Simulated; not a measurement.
# NaF11Hf2Pd, r2SCAN: a self-consistent calculation at fixed positions

Program: an electronic-structure code (development build), plane waves with its own PAW datasets. The cell is a known structure type with other elements put in, at an estimated volume. It was generated, and needn't be a real material.

## Input

Lengths are in Å, energies in eV and positions fractional. Keys for the starting density, mixing and convergence are left out.

```yaml
crystal:
  lattice:
    - [5.761726, -1.982784, 4.96023]
    - [-0.801335, 5.71629, 0.0]
    - [-2.184318, -1.982784, 4.96023]
  atoms:
    - { symbol: Na, position: [0.0, 0.0, 0.0] }
    - { symbol: F, position: [0.3479, 0.7396, 0.2608] }
    - { symbol: F, position: [0.6521, 0.2604, 0.7392] }
    - { symbol: F, position: [0.5, 0.5, 0.5] }
    - { symbol: F, position: [0.6985, 0.2033, 0.2204] }
    - { symbol: F, position: [0.3015, 0.7967, 0.7796] }
    - { symbol: Hf, position: [0.2313, 0.4993, 0.5007] }
    - { symbol: Hf, position: [0.7687, 0.5007, 0.4993] }
    - { symbol: Pd, position: [0.5, 0.0, 0.0] }
    - { symbol: F, position: [0.9998, 0.3344, 0.3351] }
    - { symbol: F, position: [0.0002, 0.6656, 0.6649] }
    - { symbol: F, position: [0.3011, 0.2207, 0.2026] }
    - { symbol: F, position: [0.6989, 0.7793, 0.7974] }
    - { symbol: F, position: [0.1098, 0.2662, 0.7336] }
    - { symbol: F, position: [0.8902, 0.7338, 0.2664] }
kpoints:
  mp_grid: { grid: [3, 4, 4], shift: [0.0, 0.5, 0.5] }
magnetization:
  spin_polarized: false
scf:
  occupations: { method: fermi_dirac }
  lower_state_search: "off"
hamiltonian:
  pseudopotentials: { kind: paw }
  xc: r2scan
basis:
  ecutwfc: 500
```

## Result

- Free energy: -48866.0092 eV per cell, -3257.7339 eV per atom (its zero depends on the PAW datasets)
- Energy extrapolated to zero smearing: -48865.8842 eV per cell
- Valence electrons: 156
- k-points at the start of the run: 24
- Spin: not polarised

Electrons near each atom are the smooth valence density's integral over a sphere (radii in Å: Na 1.40, F 0.96, Hf 1.40, Pd 1.40). The spheres may overlap, only waves up to 11 Å⁻¹ are summed, and the values aren't ionic charges.

| Atom | Electrons |
|---|---|
| Na 1 | 8.32 |
| F 2 | 6.77 |
| F 3 | 6.77 |
| F 4 | 6.80 |
| F 5 | 6.75 |
| F 6 | 6.75 |
| Hf 7 | 24.31 |
| Hf 8 | 24.31 |
| Pd 9 | 16.90 |
| F 10 | 6.80 |
| F 11 | 6.80 |
| F 12 | 6.75 |
| F 13 | 6.75 |
| F 14 | 6.78 |
| F 15 | 6.78 |

Long-wave Fourier components of the smooth valence density, as its integral over the cell times exp(-iG·r), in electrons:

| h k l | d, Å | Re | Im |
|---|---|---|---|
| 1 0 0 | 7.062 | -1.67 | 0.00 |
| 0 1 0 | 5.308 | -30.1 | 0.00 |
| 0 0 1 | 5.307 | -30.1 | 0.00 |
| 1 -1 0 | 4.961 | -16.6 | 0.00 |
| 1 0 1 | 4.960 | -16.6 | 0.00 |
| 1 -1 1 | 4.567 | -3.94 | 0.00 |
| 0 1 -1 | 4.162 | 80.6 | 0.00 |
| 1 1 0 | 3.767 | -11.3 | 0.00 |
| 1 0 -1 | 3.767 | -11.3 | 0.00 |
| 2 -1 1 | 3.574 | -21.8 | 0.00 |
| 2 0 0 | 3.531 | -19.7 | 0.00 |
| 0 1 1 | 3.445 | 59.7 | 0.00 |
| 2 -1 0 | 3.412 | 61.8 | 0.00 |
| 2 0 1 | 3.412 | 61.7 | 0.00 |

This state isn't known to be the ground state.
